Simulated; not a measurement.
# Ge2Cd2Ta, PBE: a self-consistent calculation at fixed positions

Program: an electronic-structure code (development build), plane waves with its own PAW datasets. The cell is a known structure type with other elements put in, at an estimated volume. It was generated, and needn't be a real material.

## Input

Lengths are in Å, energies in eV and positions fractional. Keys for the starting density, mixing and convergence are left out.

```yaml
crystal:
  lattice:
    - [0.0, 4.335805, 0.0]
    - [4.335805, 0.0, 0.0]
    - [2.167902, 2.167902, -5.301583]
  atoms:
    - { symbol: Ge, position: [0.38734, 0.38734, 0.22532] }
    - { symbol: Ge, position: [0.61266, 0.61266, 0.77468] }
    - { symbol: Cd, position: [0.75, 0.25, 0.5] }
    - { symbol: Cd, position: [0.25, 0.75, 0.5] }
    - { symbol: Ta, position: [0.0, 0.0, 0.0] }
kpoints:
  mp_grid: { grid: [5, 5, 4], shift: [0.5, 0.5, 0.0] }
magnetization:
  spin_polarized: false
scf:
  occupations: { method: fermi_dirac, width: 0.0478 }
  lower_state_search: "off"
hamiltonian:
  pseudopotentials: { kind: paw }
  xc: pbe
basis:
  ecutwfc: 420
```

## Result

- Free energy: -35026.5426 eV per cell, -7005.3085 eV per atom (its zero depends on the PAW datasets)
- Energy extrapolated to zero smearing: -35026.5236 eV per cell
- Valence electrons: 81
- k-points at the start of the run: 33
- Spin: not polarised

Electrons near each atom are the smooth valence density's integral over a sphere (radii in Å: Ge 1.40, Cd 1.40, Ta 1.40). The spheres may overlap, only waves up to 11 Å⁻¹ are summed, and the values aren't ionic charges.

| Atom | Electrons |
|---|---|
| Ge 1 | 13.15 |
| Ge 2 | 13.15 |
| Cd 3 | 18.97 |
| Cd 4 | 18.97 |
| Ta 5 | 10.75 |

Long-wave Fourier components of the smooth valence density, as its integral over the cell times exp(-iG·r), in electrons:

| h k l | d, Å | Re | Im |
|---|---|---|---|
| 0 0 1 | 5.302 | -20.8 | 0.00 |
| 0 1 0 | 4.013 | -8.37 | 0.00 |
| 0 1 1 | 4.013 | -8.37 | 0.00 |
| 1 0 0 | 4.013 | -8.37 | 0.00 |
| 1 0 1 | 4.013 | -8.37 | 0.00 |
| 1 1 1 | 3.066 | -1.08 | 0.00 |
| 1 -1 0 | 3.066 | -1.08 | 0.00 |
| 0 1 2 | 2.740 | 15.3 | 0.00 |
| 0 1 -1 | 2.740 | 15.3 | 0.00 |
| 1 0 2 | 2.740 | 15.3 | 0.00 |
| 1 0 -1 | 2.740 | 15.3 | 0.00 |
| 1 -1 1 | 2.654 | 32.8 | 0.00 |
| 1 -1 -1 | 2.654 | 32.8 | 0.00 |
| 1 1 0 | 2.654 | 32.8 | 0.00 |

This state isn't known to be the ground state.
